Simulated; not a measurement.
# Tb3Te3YF6Ru, r2SCAN: a self-consistent calculation at fixed positions

Program: an electronic-structure code (development build), plane waves with its own PAW datasets. The cell is a stack of two films. It was generated, and needn't be a real material.

## Input

Lengths are in Å, energies in eV and positions fractional. Keys for the starting density, mixing and convergence are left out.

```yaml
crystal:
  lattice:
    - [4.763391, 0.037445, 0.01294]
    - [2.349266, -4.225012, 0.015846]
    - [0.040043, -0.033499, 15.093167]
  atoms:
    - { symbol: Tb, position: [0.623304, 0.904962, 0.150917] }
    - { symbol: Tb, position: [0.012473, 0.154732, 0.350702] }
    - { symbol: Tb, position: [0.408386, 0.4893, 0.54985] }
    - { symbol: Te, position: [0.025297, 0.184379, 0.055651] }
    - { symbol: Te, position: [0.369721, 0.503923, 0.2403] }
    - { symbol: Te, position: [0.683466, 0.837477, 0.463642] }
    - { symbol: "Y", position: [0.578585, 0.443781, 0.832757] }
    - { symbol: F, position: [0.704876, 0.009371, 0.939383] }
    - { symbol: F, position: [0.263617, 0.669873, 0.950124] }
    - { symbol: F, position: [0.917842, 0.457363, 0.96121] }
    - { symbol: F, position: [0.593842, 0.735453, 0.725337] }
    - { symbol: F, position: [0.050483, 0.030596, 0.7147] }
    - { symbol: F, position: [0.280211, 0.345117, 0.726993] }
    - { symbol: Ru, position: [0.334825, 0.011133, 0.63833] }
kpoints:
  mp_grid: { grid: [4, 4, 2], shift: [0.5, 0.0, 0.0] }
magnetization:
  spin_polarized: false
scf:
  occupations: { method: gaussian, width: 0.1175 }
  lower_state_search: standard
hamiltonian:
  pseudopotentials: { kind: paw }
  xc: r2scan
basis:
  ecutwfc: 500
```

## Result

- Free energy: -65454.7577 eV per cell, -4675.3398 eV per atom (its zero depends on the PAW datasets)
- Energy extrapolated to zero smearing: -65454.6908 eV per cell
- Valence electrons: 174
- k-points at the start of the run: 16
- Spin: not polarised

Electrons near each atom are the smooth valence density's integral over a sphere (radii in Å: Tb 1.40, Te 1.40, Y 1.40, F 0.96, Ru 1.40). The spheres may overlap, only waves up to 11 Å⁻¹ are summed, and the values aren't ionic charges.

| Atom | Electrons |
|---|---|
| Tb 1 | 16.82 |
| Tb 2 | 16.75 |
| Tb 3 | 16.93 |
| Te 4 | 14.40 |
| Te 5 | 14.28 |
| Te 6 | 14.27 |
| Y 7 | 8.61 |
| F 8 | 6.67 |
| F 9 | 6.69 |
| F 10 | 6.80 |
| F 11 | 6.84 |
| F 12 | 6.87 |
| F 13 | 6.76 |
| Ru 14 | 16.00 |

Long-wave Fourier components of the smooth valence density, as its integral over the cell times exp(-iG·r), in electrons:

| h k l | d, Å | Re | Im |
|---|---|---|---|
| 0 0 1 | 15.093 | -5.96 | -0.69 |
| 0 0 2 | 7.546 | 3.32 | -16.2 |
| 0 0 3 | 5.031 | 9.29 | 1.88 |
| 0 1 0 | 4.243 | 9.56 | -4.87 |
| 1 0 0 | 4.181 | -19.2 | -7.71 |
| 1 1 0 | 4.126 | 2.04 | -13.0 |
| 0 1 1 | 4.090 | -3.66 | -10.7 |
| 0 1 -1 | 4.080 | 0.89 | 1.14 |
| 1 0 1 | 4.032 | 26.6 | 1.08 |
| 1 0 -1 | 4.027 | 4.36 | 23.9 |
| 1 1 1 | 3.987 | 3.78 | 1.21 |
| 1 1 -1 | 3.973 | -5.28 | -1.40 |
| 0 0 4 | 3.773 | 7.35 | 14.7 |
| 0 1 2 | 3.706 | 4.92 | -7.47 |

This state isn't known to be the ground state.
